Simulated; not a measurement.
# SrN2C, a composed functional: a self-consistent calculation at fixed positions

Program: an electronic-structure code (development build), plane waves with its own PAW datasets. The cell matches entry 2204347 of the Crystallography Open Database, at 1.035 times its volume per atom.

## Input

Lengths are in Å, energies in eV and positions fractional. Keys for the starting density, mixing and convergence are left out.

```yaml
crystal:
  lattice:
    - [2.009656, 3.480825, 0.0]
    - [-2.009656, 3.480825, 0.0]
    - [-2.009656, 1.160271, 5.067468]
  atoms:
    - { symbol: Sr, position: [0.5, 0.0, 0.5001] }
    - { symbol: "N", position: [0.082, 0.836, 0.246] }
    - { symbol: "N", position: [0.918, 0.164, 0.754] }
    - { symbol: C, position: [0.0, 0.0, 0.0] }
kpoints:
  mp_grid: { grid: [4, 4, 2], shift: [0, 0, 0] }
magnetization:
  spin_polarized: false
scf:
  occupations: { method: fermi_dirac }
hamiltonian:
  pseudopotentials: { kind: paw }
  xc:
    exchange: pbe
    correlation: pbe
    exx: { coeff: 0.183, omega: 0.103 }
basis:
  ecutwfc: 420
```

## Result

The hybrid ran on the mesh above. Its free energy and density were then corrected to a 5×6×4 mesh, by adding the change that a PBE run showed between the two meshes.

- Free energy: -4568.2434 eV per cell, -1142.0608 eV per atom (its zero depends on the PAW datasets)
- Valence electrons: 24
- k-points at the start of the run: 14
- Spin: not polarised

Electrons near each atom are the smooth valence density's integral over a sphere (radii in Å: Sr 1.40, N 1.02, C 1.06). The spheres may overlap, only waves up to 11 Å⁻¹ are summed, and the values aren't ionic charges.

| Atom | Electrons |
|---|---|
| Sr 1 | 8.03 |
| N 2 | 5.31 |
| N 3 | 5.31 |
| C 4 | 5.12 |

Long-wave Fourier components of the smooth valence density, as the integral over the cell of the density times exp(-iG·r), in electrons:

| h k l | d, Å | Re | Im |
|---|---|---|---|
| 0 0 1 | 5.067 | -3.92 | 0.00 |
| 0 1 1 | 3.393 | 3.79 | 0.00 |
| 1 0 0 | 3.393 | 3.79 | 0.00 |
| 1 1 0 | 3.393 | 3.79 | 0.00 |
| 0 1 0 | 3.165 | 11.0 | 0.00 |
| 1 0 -1 | 3.165 | 11.0 | 0.00 |
| 1 1 1 | 3.165 | 11.0 | 0.00 |
| 1 0 1 | 2.567 | 2.67 | 0.00 |
| 1 1 -1 | 2.567 | 2.67 | 0.00 |
| 0 1 2 | 2.567 | 2.67 | 0.00 |
| 0 0 2 | 2.534 | -0.58 | 0.00 |
| 0 1 -1 | 2.290 | -6.15 | 0.00 |
| 1 0 -2 | 2.290 | -6.15 | 0.00 |
| 1 1 2 | 2.290 | -6.15 | 0.00 |

This state isn't known to be the ground state.
